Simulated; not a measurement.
# Si4Ce4, r2SCAN: a self-consistent calculation at fixed positions

Program: an electronic-structure code (development build), plane waves with its own PAW datasets. The cell matches entry 1528027 of the Crystallography Open Database, at 1.001 times its volume per atom.

## Input

Lengths are in Å, energies in eV and positions fractional. Keys for the starting density, mixing and convergence are left out.

```yaml
crystal:
  lattice:
    - [8.302243, 0.0, 0.0]
    - [0.0, 3.956173, 0.0]
    - [0.0, 0.0, 5.953365]
  atoms:
    - { symbol: Si, position: [0.0336, 0.25, 0.6205] }
    - { symbol: Si, position: [0.4664, 0.75, 0.1205] }
    - { symbol: Si, position: [0.5336, 0.25, 0.8795] }
    - { symbol: Si, position: [0.9664, 0.75, 0.3795] }
    - { symbol: Ce, position: [0.1794, 0.25, 0.113] }
    - { symbol: Ce, position: [0.3206, 0.75, 0.613] }
    - { symbol: Ce, position: [0.6794, 0.25, 0.387] }
    - { symbol: Ce, position: [0.8206, 0.75, 0.887] }
kpoints:
  mp_grid: { grid: [2, 5, 3], shift: [0.0, 0.5, 0.0] }
magnetization:
  spin_polarized: false
scf:
  occupations: { method: fermi_dirac, width: 0.0162 }
  lower_state_search: standard
hamiltonian:
  pseudopotentials: { kind: paw }
  xc: r2scan
basis:
  ecutwfc: 500
```

## Result

- Free energy: -28920.1787 eV per cell, -3615.0223 eV per atom (its zero depends on the PAW datasets)
- Energy extrapolated to zero smearing: -28920.1702 eV per cell
- Valence electrons: 64
- k-points at the start of the run: 12
- Spin: not polarised

Electrons near each atom are the smooth valence density's integral over a sphere (radii in Å: Si 1.40, Ce 1.40). The spheres may overlap, only waves up to 11 Å⁻¹ are summed, and the values aren't ionic charges.

| Atom | Electrons |
|---|---|
| Si 1 | 3.38 |
| Si 2 | 3.38 |
| Si 3 | 3.38 |
| Si 4 | 3.38 |
| Ce 5 | 9.29 |
| Ce 6 | 9.29 |
| Ce 7 | 9.29 |
| Ce 8 | 9.29 |

Long-wave Fourier components of the smooth valence density, as its integral over the cell times exp(-iG·r), in electrons:

| h k l | d, Å | Re | Im |
|---|---|---|---|
| 1 0 1 | 4.838 | 3.29 | 0.00 |
| 1 0 -1 | 4.838 | 3.29 | 0.00 |
| 2 0 0 | 4.151 | -9.98 | 0.00 |
| 2 0 1 | 3.405 | -9.34 | 0.00 |
| 2 0 -1 | 3.405 | 9.34 | 0.00 |
| 0 1 1 | 3.295 | -9.72 | 0.00 |
| 0 1 -1 | 3.295 | 9.72 | 0.00 |
| 1 1 1 | 3.063 | -11.9 | 0.00 |
| 1 1 -1 | 3.063 | -11.9 | 0.00 |
| 1 -1 1 | 3.063 | 11.9 | 0.00 |
| 1 -1 -1 | 3.063 | 11.9 | 0.00 |
| 0 0 2 | 2.977 | 2.60 | 0.00 |
| 2 1 0 | 2.864 | -14.2 | 0.00 |
| 2 -1 0 | 2.864 | 14.2 | 0.00 |

This state isn't known to be the ground state.
